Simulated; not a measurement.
# B3N6LiSr4, PBE: a self-consistent calculation at fixed positions

Program: an electronic-structure code (development build), plane waves with its own PAW datasets. The cell is strained, with displaced atoms. It was generated, and needn't be a real material.

## Input

Lengths are in Å, energies in eV and positions fractional. Keys for the starting density, mixing and convergence are left out.

```yaml
crystal:
  lattice:
    - [-3.742746, 3.740271, 3.746073]
    - [3.739976, -3.741602, 3.744634]
    - [3.746524, 3.74538, -3.747404]
  atoms:
    - { symbol: B, position: [0.980905, 0.465089, 0.488189] }
    - { symbol: B, position: [0.496584, 0.004539, 0.501487] }
    - { symbol: B, position: [0.485849, 0.487198, 0.989101] }
    - { symbol: "N", position: [0.990687, 0.316467, 0.320189] }
    - { symbol: "N", position: [0.304956, 0.004432, 0.319768] }
    - { symbol: "N", position: [0.00408, 0.681157, 0.696871] }
    - { symbol: "N", position: [0.704436, 0.019848, 0.713594] }
    - { symbol: "N", position: [0.323456, 0.315778, 0.010508] }
    - { symbol: "N", position: [0.697195, 0.687589, 0.022961] }
    - { symbol: Li, position: [0.015727, 0.997047, 0.013749] }
    - { symbol: Sr, position: [0.484, 0.510929, 0.482742] }
    - { symbol: Sr, position: [0.517424, 0.011463, 0.011722] }
    - { symbol: Sr, position: [0.995576, 0.989095, 0.498483] }
    - { symbol: Sr, position: [0.990866, 0.490113, 0.000623] }
kpoints:
  mp_grid: { grid: [4, 4, 4], shift: [0.5, 0.5, 0.5] }
magnetization:
  spin_polarized: false
scf:
  occupations: { method: fermi_dirac }
  lower_state_search: "off"
hamiltonian:
  pseudopotentials: { kind: paw }
  xc: pbe
basis:
  ecutwfc: 420
```

## Result

- Free energy: -17166.7236 eV per cell, -1226.1945 eV per atom (its zero depends on the PAW datasets)
- Energy extrapolated to zero smearing: -17166.7236 eV per cell
- Valence electrons: 82
- k-points at the start of the run: 32
- Spin: not polarised

Electrons near each atom are the smooth valence density's integral over a sphere (radii in Å: B 1.15, N 1.02, Li 1.40, Sr 1.40). The spheres may overlap, only waves up to 11 Å⁻¹ are summed, and the values aren't ionic charges.

| Atom | Electrons |
|---|---|
| B 1 | 4.39 |
| B 2 | 3.71 |
| B 3 | 4.17 |
| N 4 | 5.25 |
| N 5 | 4.99 |
| N 6 | 4.87 |
| N 7 | 4.89 |
| N 8 | 5.10 |
| N 9 | 4.97 |
| Li 10 | 2.81 |
| Sr 11 | 8.08 |
| Sr 12 | 8.10 |
| Sr 13 | 8.10 |
| Sr 14 | 8.12 |

Long-wave Fourier components of the smooth valence density, as its integral over the cell times exp(-iG·r), in electrons:

| h k l | d, Å | Re | Im |
|---|---|---|---|
| 1 0 -1 | 5.297 | 1.67 | 0.66 |
| 0 0 1 | 5.296 | 3.01 | -2.04 |
| 0 1 -1 | 5.296 | 1.99 | -1.52 |
| 1 0 0 | 5.294 | 3.17 | 1.00 |
| 0 1 0 | 5.293 | 2.05 | -1.30 |
| 1 -1 0 | 5.291 | 1.91 | 0.36 |
| 1 1 -1 | 3.745 | -5.36 | 0.94 |
| 1 -1 -1 | 3.743 | -5.39 | 0.72 |
| 1 -1 1 | 3.743 | -6.01 | -2.30 |
| 1 1 -2 | 3.059 | -9.63 | -2.16 |
| 1 0 -2 | 3.058 | -10.0 | -0.80 |
| 0 1 -2 | 3.058 | -10.5 | 0.30 |
| 2 0 -1 | 3.057 | -9.78 | -1.33 |
| 1 1 0 | 3.057 | -8.97 | 0.99 |

This state isn't known to be the ground state.
